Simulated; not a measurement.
# Cs2Ba2Ag2Se6, a composed functional: a self-consistent calculation at fixed positions

Program: an electronic-structure code (development build), plane waves with its own PAW datasets. The cell is a known structure type with other elements put in, at an estimated volume. It was generated, and needn't be a real material.

## Input

Lengths are in Å, energies in eV and positions fractional. Keys for the starting density, mixing and convergence are left out.

```yaml
crystal:
  lattice:
    - [4.281881, 0.0, 0.0]
    - [2.140941, -7.947208, 0.0]
    - [0.0, 0.0, -11.005623]
  atoms:
    - { symbol: Cs, position: [0.74485, 0.5103, 0.75] }
    - { symbol: Cs, position: [0.25515, 0.4897, 0.25] }
    - { symbol: Ba, position: [0.0, 0.0, 0.0] }
    - { symbol: Ba, position: [0.0, 0.0, 0.5] }
    - { symbol: Ag, position: [0.45835, 0.0833, 0.75] }
    - { symbol: Ag, position: [0.54165, 0.9167, 0.25] }
    - { symbol: Se, position: [0.06044, 0.87912, 0.75] }
    - { symbol: Se, position: [0.93956, 0.12088, 0.25] }
    - { symbol: Se, position: [0.37864, 0.24272, 0.96002] }
    - { symbol: Se, position: [0.62136, 0.75728, 0.46002] }
    - { symbol: Se, position: [0.62136, 0.75728, 0.03998] }
    - { symbol: Se, position: [0.37864, 0.24272, 0.53998] }
kpoints:
  mp_grid: { grid: [4, 3, 2], shift: [0.5, 0.5, 0.5] }
magnetization:
  spin_polarized: false
scf:
  occupations: { method: fermi_dirac }
  lower_state_search: "off"
hamiltonian:
  pseudopotentials: { kind: paw }
  xc: { exchange: b88, correlation: lyp }
basis:
  ecutwfc: 420
```

## Result

- Free energy: -71415.7788 eV per cell, -5951.3149 eV per atom (its zero depends on the PAW datasets)
- Energy extrapolated to zero smearing: -71415.5081 eV per cell
- Valence electrons: 172
- k-points at the start of the run: 6
- Spin: not polarised

Electrons near each atom are the smooth valence density's integral over a sphere (radii in Å: Cs 1.40, Ba 1.40, Ag 1.40, Se 1.40). The spheres may overlap, only waves up to 11 Å⁻¹ are summed, and the values aren't ionic charges.

| Atom | Electrons |
|---|---|
| Cs 1 | 6.70 |
| Cs 2 | 6.70 |
| Ba 3 | 7.58 |
| Ba 4 | 7.58 |
| Ag 5 | 18.08 |
| Ag 6 | 18.08 |
| Se 7 | 15.05 |
| Se 8 | 15.05 |
| Se 9 | 15.01 |
| Se 10 | 15.01 |
| Se 11 | 15.01 |
| Se 12 | 15.01 |

Long-wave Fourier components of the smooth valence density, as its integral over the cell times exp(-iG·r), in electrons:

| h k l | d, Å | Re | Im |
|---|---|---|---|
| 0 1 0 | 7.947 | 57.2 | 0.00 |
| 0 1 1 | 6.443 | 10.7 | 0.00 |
| 0 1 -1 | 6.443 | -10.7 | 0.00 |
| 0 0 2 | 5.503 | -10.2 | 0.00 |
| 0 1 2 | 4.524 | -21.8 | 0.00 |
| 0 1 -2 | 4.524 | -21.8 | 0.00 |
| 1 0 0 | 4.135 | -32.0 | 0.00 |
| 1 1 0 | 4.135 | -32.0 | 0.00 |
| 0 2 0 | 3.974 | -14.9 | 0.00 |
| 1 0 1 | 3.870 | 16.5 | 0.00 |
| 1 0 -1 | 3.870 | -16.5 | 0.00 |
| 1 1 1 | 3.870 | -16.5 | 0.00 |
| 1 1 -1 | 3.870 | 16.5 | 0.00 |
| 0 2 1 | 3.737 | 2.42 | 0.00 |

This state isn't known to be the ground state.
